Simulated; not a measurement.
# Re4Ga4Si4, PBEsol: a self-consistent calculation at fixed positions

Program: an electronic-structure code (development build), plane waves with its own PAW datasets. The cell matches entry 4345680 of the Crystallography Open Database, at 1.014 times its volume per atom.

## Input

Lengths are in Å, energies in eV and positions fractional. Keys for the starting density, mixing and convergence are left out.

```yaml
crystal:
  lattice:
    - [3.20943625, 3.20943625, 0.0]
    - [3.20943625, -3.20943625, 0.0]
    - [0.0, 0.0, 8.09241736]
  atoms:
    - { symbol: Re, position: [0.25, 0.5, 0.73063] }
    - { symbol: Re, position: [0.75, 0.0, 0.73063] }
    - { symbol: Re, position: [0.25, 0.0, 0.26937] }
    - { symbol: Re, position: [0.75, 0.5, 0.26937] }
    - { symbol: Ga, position: [0.25, 0.0, 0.9146] }
    - { symbol: Ga, position: [0.75, 0.5, 0.9146] }
    - { symbol: Ga, position: [0.25, 0.5, 0.0854] }
    - { symbol: Ga, position: [0.75, 0.0, 0.0854] }
    - { symbol: Si, position: [0.25, 0.5, 0.4152] }
    - { symbol: Si, position: [0.75, 0.0, 0.4152] }
    - { symbol: Si, position: [0.25, 0.0, 0.5848] }
    - { symbol: Si, position: [0.75, 0.5, 0.5848] }
kpoints:
  mp_grid: { grid: [4, 4, 3], shift: [0.0, 0.0, 0.0] }
magnetization:
  spin_polarized: false
scf:
  occupations: { method: fermi_dirac }
hamiltonian:
  pseudopotentials: { kind: paw }
  xc: pbesol
basis:
  ecutwfc: 420
```

## Result

- Free energy: -60412.1489 eV per cell, -5034.3457 eV per atom (its zero depends on the PAW datasets)
- Energy extrapolated to zero smearing: -60412.1340 eV per cell
- Valence electrons: 128
- k-points at the start of the run: 12
- Spin: not polarised

Electrons near each atom are the smooth valence density's integral over a sphere (radii in Å: Re 1.40, Ga 1.40, Si 1.40). The spheres may overlap, only waves up to 11 Å⁻¹ are summed, and the values aren't ionic charges.

| Atom | Electrons |
|---|---|
| Re 1 | 13.87 |
| Re 2 | 13.87 |
| Re 3 | 13.87 |
| Re 4 | 13.87 |
| Ga 5 | 12.40 |
| Ga 6 | 12.40 |
| Ga 7 | 12.40 |
| Ga 8 | 12.40 |
| Si 9 | 3.88 |
| Si 10 | 3.88 |
| Si 11 | 3.88 |
| Si 12 | 3.88 |

Long-wave Fourier components of the smooth valence density, as its integral over the cell times exp(-iG·r), in electrons:

| h k l | d, Å | Re | Im |
|---|---|---|---|
| 0 0 1 | 8.092 | 23.7 | 0.00 |
| 0 0 2 | 4.046 | -17.5 | 0.00 |
| 1 -1 1 | 2.983 | -12.0 | 0.00 |
| 1 -1 -1 | 2.983 | 12.0 | 0.00 |
| 1 1 1 | 2.983 | -12.0 | 0.00 |
| 1 1 -1 | 2.983 | 12.0 | 0.00 |
| 0 0 3 | 2.697 | 9.34 | 0.00 |
| 1 -1 2 | 2.514 | 33.3 | 0.00 |
| 1 -1 -2 | 2.514 | -33.3 | 0.00 |
| 1 1 2 | 2.514 | 33.3 | 0.00 |
| 1 1 -2 | 2.514 | -33.3 | 0.00 |
| 0 2 0 | 2.269 | 54.2 | 0.00 |
| 2 0 0 | 2.269 | -54.2 | 0.00 |
| 0 2 1 | 2.185 | 22.1 | 0.00 |

This state isn't known to be the ground state.
